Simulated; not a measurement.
# Br2BRb4, PBE: a self-consistent calculation at fixed positions

Program: an electronic-structure code (development build), plane waves with its own PAW datasets. The cell is a known structure type with other elements put in, at an estimated volume. It was generated, and needn't be a real material.

## Input

Lengths are in Å, energies in eV and positions fractional. Keys for the starting density, mixing and convergence are left out.

```yaml
crystal:
  lattice:
    - [0.0, 5.386938, 0.0]
    - [5.386938, 0.0, 0.0]
    - [2.693469, 2.693469, -8.534596]
  atoms:
    - { symbol: Br, position: [0.35614, 0.35614, 0.28772] }
    - { symbol: Br, position: [0.64386, 0.64386, 0.71228] }
    - { symbol: B, position: [0.0, 0.0, 0.0] }
    - { symbol: Rb, position: [0.15489, 0.15489, 0.69022] }
    - { symbol: Rb, position: [0.84511, 0.84511, 0.30978] }
    - { symbol: Rb, position: [0.5, 0.0, 0.0] }
    - { symbol: Rb, position: [0.0, 0.5, 0.0] }
kpoints:
  mp_grid: { grid: [4, 4, 2], shift: [0.0, 0.0, 0.5] }
magnetization:
  spin_polarized: false
scf:
  occupations: { method: gaussian, width: 0.0376 }
  lower_state_search: "off"
hamiltonian:
  pseudopotentials: { kind: paw }
  xc: pbe
total_charge: 1
basis:
  ecutwfc: 420
```

## Result

- Free energy: -18797.7919 eV per cell, -2685.3988 eV per atom (its zero depends on the PAW datasets)
- Energy extrapolated to zero smearing: -18797.7884 eV per cell
- Valence electrons: 52
- k-points at the start of the run: 10
- Spin: not polarised

Electrons near each atom are the smooth valence density's integral over a sphere (radii in Å: Br 1.40, B 1.15, Rb 1.40). The spheres may overlap, only waves up to 11 Å⁻¹ are summed, and the values aren't ionic charges.

| Atom | Electrons |
|---|---|
| Br 1 | 6.03 |
| Br 2 | 6.03 |
| B 3 | 2.34 |
| Rb 4 | 7.46 |
| Rb 5 | 7.46 |
| Rb 6 | 7.51 |
| Rb 7 | 7.51 |

Long-wave Fourier components of the smooth valence density, as its integral over the cell times exp(-iG·r), in electrons:

| h k l | d, Å | Re | Im |
|---|---|---|---|
| 0 0 1 | 8.535 | 9.81 | 0.00 |
| 0 1 0 | 5.137 | 3.14 | 0.00 |
| 0 1 1 | 5.137 | 3.14 | 0.00 |
| 1 0 0 | 5.137 | 3.14 | 0.00 |
| 1 0 1 | 5.137 | 3.14 | 0.00 |
| 0 0 2 | 4.267 | -2.95 | 0.00 |
| 0 1 2 | 3.912 | -0.92 | 0.00 |
| 0 1 -1 | 3.912 | -0.92 | 0.00 |
| 1 0 2 | 3.912 | -0.92 | 0.00 |
| 1 0 -1 | 3.912 | -0.92 | 0.00 |
| 1 1 1 | 3.809 | 10.2 | 0.00 |
| 1 -1 0 | 3.809 | 10.2 | 0.00 |
| 1 1 0 | 3.478 | -13.5 | 0.00 |
| 1 1 2 | 3.478 | -13.5 | 0.00 |

This state isn't known to be the ground state.
